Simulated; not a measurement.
# ReO6MgSr2, PBE: a self-consistent calculation at fixed positions

Program: an electronic-structure code (development build), plane waves with its own PAW datasets. The cell is strained, with displaced atoms. It was generated, and needn't be a real material.

## Input

Lengths are in Å, energies in eV and positions fractional. Keys for the starting density, mixing and convergence are left out.

```yaml
crystal:
  lattice:
    - [0.0024, 5.522025, 0.00134]
    - [5.523176, 0.0024, 0.002117]
    - [2.761282, 2.76126, -3.923881]
  atoms:
    - { symbol: Re, position: [0.974907, 0.952036, 0.047636] }
    - { symbol: O, position: [0.244741, 0.270987, 0.978092] }
    - { symbol: O, position: [0.243291, 0.734765, 0.042191] }
    - { symbol: O, position: [0.776333, 0.774683, 0.984069] }
    - { symbol: O, position: [0.749376, 0.214848, 0.016943] }
    - { symbol: Mg, position: [0.472304, 0.508868, 0.034219] }
    - { symbol: O, position: [0.265515, 0.269839, 0.454774] }
    - { symbol: O, position: [0.783694, 0.780941, 0.46999] }
    - { symbol: Sr, position: [0.743032, 0.24637, 0.500268] }
    - { symbol: Sr, position: [0.247819, 0.747244, 0.538265] }
kpoints:
  mp_grid: { grid: [4, 4, 5], shift: [0.5, 0.5, 0.0] }
magnetization:
  spin_polarized: false
scf:
  occupations: { method: fermi_dirac }
  lower_state_search: "off"
hamiltonian:
  pseudopotentials: { kind: paw }
  xc: pbe
basis:
  ecutwfc: 420
```

## Result

- Free energy: -23291.3364 eV per cell, -2329.1336 eV per atom (its zero depends on the PAW datasets)
- Energy extrapolated to zero smearing: -23291.2677 eV per cell
- Valence electrons: 81
- k-points at the start of the run: 40
- Spin: not polarised

Electrons near each atom are the smooth valence density's integral over a sphere (radii in Å: Re 1.40, O 0.95, Mg 1.40, Sr 1.40). The spheres may overlap, only waves up to 11 Å⁻¹ are summed, and the values aren't ionic charges.

| Atom | Electrons |
|---|---|
| Re 1 | 15.41 |
| O 2 | 5.70 |
| O 3 | 5.83 |
| O 4 | 5.89 |
| O 5 | 5.74 |
| Mg 6 | 11.06 |
| O 7 | 5.75 |
| O 8 | 5.94 |
| Sr 9 | 8.06 |
| Sr 10 | 8.08 |

Long-wave Fourier components of the smooth valence density, as its integral over the cell times exp(-iG·r), in electrons:

| h k l | d, Å | Re | Im |
|---|---|---|---|
| 0 1 0 | 4.519 | 3.34 | 3.36 |
| 1 0 0 | 4.518 | 4.29 | -0.21 |
| 0 1 1 | 4.516 | 2.29 | 2.33 |
| 1 0 1 | 4.516 | 3.86 | -1.17 |
| 0 0 1 | 3.926 | 15.7 | -6.35 |
| 1 1 1 | 3.907 | 16.1 | 1.82 |
| 1 -1 0 | 3.903 | 15.8 | 2.50 |
| 1 1 0 | 2.770 | 13.7 | 10.6 |
| 1 -1 1 | 2.768 | 13.6 | -1.71 |
| 1 1 2 | 2.768 | 13.3 | -7.93 |
| 1 -1 -1 | 2.768 | 13.4 | 6.44 |
| 0 2 1 | 2.762 | 13.5 | -1.05 |
| 2 0 1 | 2.761 | 14.0 | 1.23 |
| 0 1 -1 | 2.366 | -0.61 | 2.59 |

This state isn't known to be the ground state.
